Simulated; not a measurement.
# Bi2Cm2, PBE with spin-orbit coupling: a self-consistent calculation at fixed positions

Program: an electronic-structure code (development build), plane waves with its own PAW datasets. The cell is strained, with displaced atoms. It was generated, and needn't be a real material.

## Input

Lengths are in Å, energies in eV and positions fractional. Keys for the starting density, mixing and convergence are left out.

```yaml
crystal:
  lattice:
    - [-3.073851, 6.174608, 3.157584]
    - [3.192933, 0.007705, 3.261256]
    - [3.158489, 3.108548, 0.042149]
  atoms:
    - { symbol: Bi, position: [0.030223, 0.891577, 0.022695] }
    - { symbol: Bi, position: [0.49092, 0.468095, 0.100236] }
    - { symbol: Cm, position: [0.270513, 0.744067, 0.564782], spin: 7, spin_axis: [-0.40521, 0.81397, 0.41625] }
    - { symbol: Cm, position: [0.757672, 0.329783, 0.485713], spin: 7, spin_axis: [-0.40521, 0.81397, 0.41625] }
kpoints:
  mp_grid: { grid: [3, 5, 5], shift: [0.0, 0.5, 0.0] }
magnetization:
  noncollinear: true
  spin_orbit: true
scf:
  occupations: { method: methfessel_paxton, width: 0.131 }
hamiltonian:
  pseudopotentials: { kind: paw_fr }
  xc: pbe
basis:
  ecutwfc: 420
```

## Result

The moments were held by a constraint that the input above leaves out: spin_locking {"lock_directions": true}.

- Free energy: -57491.1222 eV per cell, -14372.7806 eV per atom (its zero depends on the PAW datasets)
- Energy extrapolated to zero smearing: -57491.1250 eV per cell
- Valence electrons: 66
- k-points at the start of the run: 75
- Spin: spinor wavefunctions
- Total spin moment of the cell: about (-5.4, 10.9, 5.6) μB

Electrons near each atom are the smooth valence density's integral over a sphere (radii in Å: Bi 1.40, Cm 1.40). The spheres may overlap, only waves up to 11 Å⁻¹ are summed, and the values aren't ionic charges. The spin moments are the program's own, under a smooth weight round each atom that overlaps its neighbours', so an atom can show some of a neighbour's spin and they needn't add up to the total.

| Atom | Electrons | Spin moment (x, y, z), μB |
|---|---|---|
| Bi 1 | 13.26 | 0.00, 0.00, 0.00 |
| Bi 2 | 13.21 | 0.01, -0.01, -0.01 |
| Cm 3 | 15.47 | -2.34, 4.71, 2.41 |
| Cm 4 | 15.39 | -2.37, 4.76, 2.43 |

Long-wave Fourier components of the smooth valence density, as its integral over the cell times exp(-iG·r), in electrons:

| h k l | d, Å | Re | Im |
|---|---|---|---|
| 1 0 0 | 7.179 | -1.48 | -3.16 |
| 0 1 0 | 3.886 | -8.24 | 5.86 |
| 0 1 1 | 3.833 | -0.07 | 9.11 |
| 1 0 1 | 3.753 | 7.51 | 0.52 |
| 1 1 1 | 3.680 | -2.16 | 10.4 |
| 1 -1 0 | 3.667 | -5.74 | -11.9 |
| 0 0 1 | 3.616 | -4.44 | -3.53 |
| 2 0 0 | 3.589 | -3.79 | 1.51 |
| 1 1 0 | 3.213 | 34.6 | -0.03 |
| 1 -1 -1 | 3.145 | 32.6 | 4.28 |
| 2 0 1 | 3.096 | 31.8 | -14.3 |
| 2 1 1 | 2.906 | 1.27 | 3.06 |
| 1 0 -1 | 2.878 | -2.14 | -5.42 |
| 2 -1 0 | 2.871 | 2.43 | -5.63 |

An open f shell has many self-consistent states, and a run often ends in a higher one.
